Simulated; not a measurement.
# ErMn2Si2, PBE: a self-consistent calculation at fixed positions

Program: an electronic-structure code (development build), plane waves with its own PAW datasets. The cell is a known structure type with other elements put in, then strained and with its atoms displaced. It was generated, and needn't be a real material.

## Input

Lengths are in Å, energies in eV and positions fractional. Keys for the starting density, mixing and convergence are left out.

```yaml
crystal:
  lattice:
    - [0.007013, 3.797044, 0.00462]
    - [4.009791, 0.007013, 0.081832]
    - [1.901083, 1.89597, -5.239518]
  atoms:
    - { symbol: Er, position: [0.958913, 0.030977, 0.009419] }
    - { symbol: Mn, position: [0.750046, 0.246442, 0.510323] }
    - { symbol: Mn, position: [0.251586, 0.769824, 0.455466] }
    - { symbol: Si, position: [0.397573, 0.36966, 0.250955] }
    - { symbol: Si, position: [0.661134, 0.636302, 0.754333] }
kpoints:
  mp_grid: { grid: [5, 5, 4], shift: [0.0, 0.5, 0.5] }
magnetization:
  spin_polarized: false
scf:
  occupations: { method: fermi_dirac }
  lower_state_search: "off"
hamiltonian:
  pseudopotentials: { kind: paw }
  xc: pbe
basis:
  ecutwfc: 420
```

## Result

- Free energy: -21156.9665 eV per cell, -4231.3933 eV per atom (its zero depends on the PAW datasets)
- Energy extrapolated to zero smearing: -21156.5948 eV per cell
- Valence electrons: 60
- k-points at the start of the run: 50
- Spin: not polarised

Electrons near each atom are the smooth valence density's integral over a sphere (radii in Å: Er 1.40, Mn 1.40, Si 1.40). The spheres may overlap, only waves up to 11 Å⁻¹ are summed, and the values aren't ionic charges.

| Atom | Electrons |
|---|---|
| Er 1 | 20.06 |
| Mn 2 | 14.83 |
| Mn 3 | 14.86 |
| Si 4 | 3.90 |
| Si 5 | 3.65 |

Long-wave Fourier components of the smooth valence density, as the integral over the cell of the density times exp(-iG·r), in electrons:

| h k l | d, Å | Re | Im |
|---|---|---|---|
| 0 0 1 | 5.279 | -7.09 | -3.93 |
| 0 1 0 | 3.798 | 15.6 | -3.29 |
| 0 1 1 | 3.697 | 15.6 | -3.90 |
| 1 0 0 | 3.576 | 13.3 | 4.56 |
| 1 0 1 | 3.571 | 9.53 | 3.34 |
| 1 1 1 | 2.761 | -4.25 | -1.36 |
| 1 -1 0 | 2.751 | -5.69 | 4.79 |
| 0 1 -1 | 2.700 | 9.91 | -1.09 |
| 0 0 2 | 2.640 | 29.2 | 2.33 |
| 0 1 2 | 2.593 | 8.37 | -4.91 |
| 1 0 -1 | 2.584 | 16.6 | 3.52 |
| 1 0 2 | 2.578 | 19.9 | 2.92 |
| 1 1 0 | 2.477 | 30.5 | -0.17 |
| 1 -1 1 | 2.467 | 28.9 | 7.51 |

This state isn't known to be the ground state. Spin polarisation was switched off, and a magnetic state may lie much lower.
